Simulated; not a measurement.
# B3Pt9Li3, PBE: a self-consistent calculation at fixed positions

Program: an electronic-structure code (development build), plane waves with its own PAW datasets. The cell is disordered. It was generated, and needn't be a real material.

## Input

Lengths are in Å, energies in eV and positions fractional. Keys for the starting density, mixing and convergence are left out.

```yaml
crystal:
  lattice:
    - [4.862724, -1.024028, 0.24081]
    - [1.006533, 5.970465, 0.210094]
    - [1.052229, 0.774172, 7.120532]
  atoms:
    - { symbol: B, position: [0.973138, 0.709056, 0.236375] }
    - { symbol: B, position: [0.724163, 0.462654, 0.374803] }
    - { symbol: B, position: [0.394176, 0.135516, 0.961579] }
    - { symbol: Pt, position: [0.752133, 0.438098, 0.037412] }
    - { symbol: Pt, position: [0.179588, 0.789372, 0.526562] }
    - { symbol: Pt, position: [0.418126, 0.655731, 0.2312] }
    - { symbol: Pt, position: [0.091564, 0.977111, 0.817858] }
    - { symbol: Pt, position: [0.739216, 0.011563, 0.104778] }
    - { symbol: Pt, position: [0.200443, 0.426332, 0.804134] }
    - { symbol: Li, position: [0.764519, 0.536496, 0.686975] }
    - { symbol: Li, position: [0.895976, 0.204562, 0.561301] }
    - { symbol: Li, position: [0.405327, 0.19188, 0.521569] }
    - { symbol: Pt, position: [0.149323, 0.128675, 0.252125] }
    - { symbol: Pt, position: [0.53517, 0.807097, 0.873418] }
    - { symbol: Pt, position: [0.699428, 0.872214, 0.456106] }
kpoints:
  mp_grid: { grid: [4, 3, 3], shift: [0.5, 0.5, 0.0] }
magnetization:
  spin_polarized: false
scf:
  occupations: { method: fermi_dirac }
  lower_state_search: "off"
hamiltonian:
  pseudopotentials: { kind: paw }
  xc: pbe
basis:
  ecutwfc: 420
```

## Result

- Free energy: -113785.2303 eV per cell, -7585.6820 eV per atom (its zero depends on the PAW datasets)
- Energy extrapolated to zero smearing: -113785.0774 eV per cell
- Valence electrons: 180
- k-points at the start of the run: 18
- Spin: not polarised

Electrons near each atom are the smooth valence density's integral over a sphere (radii in Å: B 1.15, Pt 1.40, Li 1.40). The spheres may overlap, only waves up to 11 Å⁻¹ are summed, and the values aren't ionic charges.

| Atom | Electrons |
|---|---|
| B 1 | 2.63 |
| B 2 | 2.56 |
| B 3 | 2.75 |
| Pt 4 | 17.06 |
| Pt 5 | 17.25 |
| Pt 6 | 17.26 |
| Pt 7 | 17.18 |
| Pt 8 | 17.42 |
| Pt 9 | 16.95 |
| Li 10 | 3.39 |
| Li 11 | 3.25 |
| Li 12 | 3.20 |
| Pt 13 | 16.99 |
| Pt 14 | 17.15 |
| Pt 15 | 17.26 |

Long-wave Fourier components of the smooth valence density, as its integral over the cell times exp(-iG·r), in electrons:

| h k l | d, Å | Re | Im |
|---|---|---|---|
| 0 0 1 | 7.030 | 17.0 | -6.02 |
| 0 1 0 | 5.963 | 22.6 | 26.6 |
| 0 1 1 | 4.992 | -11.5 | -22.5 |
| 1 0 0 | 4.893 | -0.45 | -4.19 |
| 1 0 1 | 4.396 | 8.23 | 24.8 |
| 0 1 -1 | 4.203 | -5.48 | -11.7 |
| 1 -1 0 | 3.916 | 12.8 | 25.3 |
| 1 0 -1 | 3.720 | -22.1 | 4.22 |
| 1 1 0 | 3.662 | 8.10 | -17.9 |
| 1 1 1 | 3.621 | -5.74 | -22.0 |
| 0 0 2 | 3.515 | -4.06 | 10.4 |
| 1 -1 1 | 3.462 | 6.96 | 2.25 |
| 1 -1 -1 | 3.381 | -4.70 | 11.5 |
| 0 1 2 | 3.286 | -5.07 | 14.4 |

This state isn't known to be the ground state.
